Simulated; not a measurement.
# S6H6Y2, PBE: a self-consistent calculation at fixed positions

Program: an electronic-structure code (development build), plane waves with its own PAW datasets. The cell is a known structure type with other elements put in, at an estimated volume. It was generated, and needn't be a real material.

## Input

Lengths are in Å, energies in eV and positions fractional. Keys for the starting density, mixing and convergence are left out.

```yaml
crystal:
  lattice:
    - [7.24508, 0.0, 0.0]
    - [-3.62254, 6.274429, 0.0]
    - [0.0, 0.0, 4.101032]
  atoms:
    - { symbol: S, position: [0.3958, 0.3116, 0.25] }
    - { symbol: S, position: [0.0842, 0.3958, 0.75] }
    - { symbol: S, position: [0.6884, 0.0842, 0.25] }
    - { symbol: S, position: [0.6042, 0.6884, 0.75] }
    - { symbol: S, position: [0.9158, 0.6042, 0.25] }
    - { symbol: S, position: [0.3116, 0.9158, 0.75] }
    - { symbol: H, position: [0.258456, 0.143656, 0.25] }
    - { symbol: H, position: [0.1148, 0.258456, 0.75] }
    - { symbol: H, position: [0.856344, 0.1148, 0.25] }
    - { symbol: H, position: [0.741544, 0.856344, 0.75] }
    - { symbol: H, position: [0.8852, 0.741544, 0.25] }
    - { symbol: H, position: [0.143656, 0.8852, 0.75] }
    - { symbol: "Y", position: [0.33333, 0.66667, 0.25] }
    - { symbol: "Y", position: [0.66666, 0.33333, 0.75] }
kpoints:
  mp_grid: { grid: [3, 3, 5], shift: [0.0, 0.0, 0.5] }
magnetization:
  spin_polarized: false
scf:
  occupations: { method: fermi_dirac }
  lower_state_search: "off"
hamiltonian:
  pseudopotentials: { kind: paw }
  xc: pbe
basis:
  ecutwfc: 420
```

## Result

- Free energy: -13209.6790 eV per cell, -943.5485 eV per atom (its zero depends on the PAW datasets)
- Energy extrapolated to zero smearing: -13209.6790 eV per cell
- Valence electrons: 64
- k-points at the start of the run: 9
- Spin: not polarised

Electrons near each atom are the smooth valence density's integral over a sphere (radii in Å: S 1.32, H 0.66, Y 1.40). The spheres may overlap, only waves up to 11 Å⁻¹ are summed, and the values aren't ionic charges.

| Atom | Electrons |
|---|---|
| S 1 | 5.85 |
| S 2 | 5.85 |
| S 3 | 5.85 |
| S 4 | 5.85 |
| S 5 | 5.85 |
| S 6 | 5.85 |
| H 7 | 1.03 |
| H 8 | 1.03 |
| H 9 | 1.03 |
| H 10 | 1.03 |
| H 11 | 1.03 |
| H 12 | 1.03 |
| Y 13 | 8.92 |
| Y 14 | 8.92 |

Long-wave Fourier components of the smooth valence density, as its integral over the cell times exp(-iG·r), in electrons:

| h k l | d, Å | Re | Im |
|---|---|---|---|
| 0 1 0 | 6.274 | -9.79 | 0.00 |
| 1 0 0 | 6.274 | -9.79 | 0.00 |
| 1 -1 0 | 6.274 | -9.79 | 0.00 |
| 2 -1 0 | 3.623 | 4.11 | 0.00 |
| 1 1 0 | 3.623 | 4.11 | 0.00 |
| 1 -2 0 | 3.623 | 4.11 | 0.00 |
| 0 1 1 | 3.433 | 4.47 | 0.00 |
| 0 1 -1 | 3.433 | -4.47 | 0.00 |
| 1 0 1 | 3.433 | -4.47 | 0.00 |
| 1 0 -1 | 3.433 | 4.47 | 0.00 |
| 1 -1 1 | 3.433 | 4.47 | 0.00 |
| 1 -1 -1 | 3.433 | -4.47 | 0.00 |
| 0 2 0 | 3.137 | -7.04 | 0.00 |
| 2 0 0 | 3.137 | -7.04 | 0.00 |

This state isn't known to be the ground state.
